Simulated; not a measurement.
# Cl6Tl2, LDA with spin-orbit coupling: a self-consistent calculation at fixed positions

Program: an electronic-structure code (development build), plane waves with its own PAW datasets. The cell is a known structure type with other elements put in, then strained and with its atoms displaced. It was generated, and needn't be a real material.

## Input

Lengths are in Å, energies in eV and positions fractional. Keys for the starting density, mixing and convergence are left out.

```yaml
crystal:
  lattice:
    - [5.969023, -0.010743, -0.047961]
    - [-0.010743, 5.91835, -0.032185]
    - [-0.047961, -0.032185, 5.993365]
  atoms:
    - { symbol: Cl, position: [0.267428, 0.995561, 0.496102] }
    - { symbol: Cl, position: [0.515072, 0.759938, 0.989008] }
    - { symbol: Cl, position: [0.734472, 0.993628, 0.475867] }
    - { symbol: Cl, position: [0.470442, 0.244076, 0.998423] }
    - { symbol: Cl, position: [0.987658, 0.487647, 0.734904] }
    - { symbol: Cl, position: [0.988411, 0.491542, 0.199086] }
    - { symbol: Tl, position: [0.008421, 0.998988, 0.978227] }
    - { symbol: Tl, position: [0.498509, 0.497644, 0.504169] }
kpoints:
  mp_grid: { grid: [3, 3, 3], shift: [0.5, 0.0, 0.0] }
magnetization:
  noncollinear: true
  spin_orbit: true
scf:
  occupations: { method: methfessel_paxton, width: 0.0754 }
hamiltonian:
  pseudopotentials: { kind: paw_fr }
  xc: lda
basis:
  ecutwfc: 420
```

## Result

- Free energy: -28626.6833 eV per cell, -3578.3354 eV per atom (its zero depends on the PAW datasets)
- Energy extrapolated to zero smearing: -28626.6831 eV per cell
- Valence electrons: 68
- k-points at the start of the run: 14
- Spin: spinor wavefunctions, with every site's spin moment under 0.01 μB

Electrons near each atom are the smooth valence density's integral over a sphere (radii in Å: Cl 1.28, Tl 1.40). The spheres may overlap, only waves up to 11 Å⁻¹ are summed, and the values aren't ionic charges.

| Atom | Electrons |
|---|---|
| Cl 1 | 5.92 |
| Cl 2 | 5.95 |
| Cl 3 | 5.92 |
| Cl 4 | 5.95 |
| Cl 5 | 5.96 |
| Cl 6 | 5.95 |
| Tl 7 | 11.04 |
| Tl 8 | 11.04 |

Long-wave Fourier components of the smooth valence density, as the integral over the cell of the density times exp(-iG·r), in electrons:

| h k l | d, Å | Re | Im |
|---|---|---|---|
| 0 0 1 | 5.992 | 1.32 | 1.45 |
| 1 0 0 | 5.968 | -1.15 | -0.30 |
| 0 1 0 | 5.918 | 0.52 | -0.47 |
| 1 0 -1 | 4.263 | 9.87 | -1.64 |
| 0 1 -1 | 4.234 | 7.96 | -0.16 |
| 1 -1 0 | 4.210 | 8.26 | -0.59 |
| 1 0 1 | 4.195 | 11.0 | 0.21 |
| 1 1 0 | 4.194 | 5.49 | -1.65 |
| 0 1 1 | 4.188 | 7.66 | -0.23 |
| 1 1 -1 | 3.467 | -2.59 | -1.77 |
| 1 -1 -1 | 3.451 | 0.29 | -1.54 |
| 1 -1 1 | 3.439 | 0.80 | 0.74 |
| 1 1 1 | 3.406 | -0.69 | 0.51 |
| 0 0 2 | 2.996 | 20.5 | 0.44 |

This state isn't known to be the ground state.
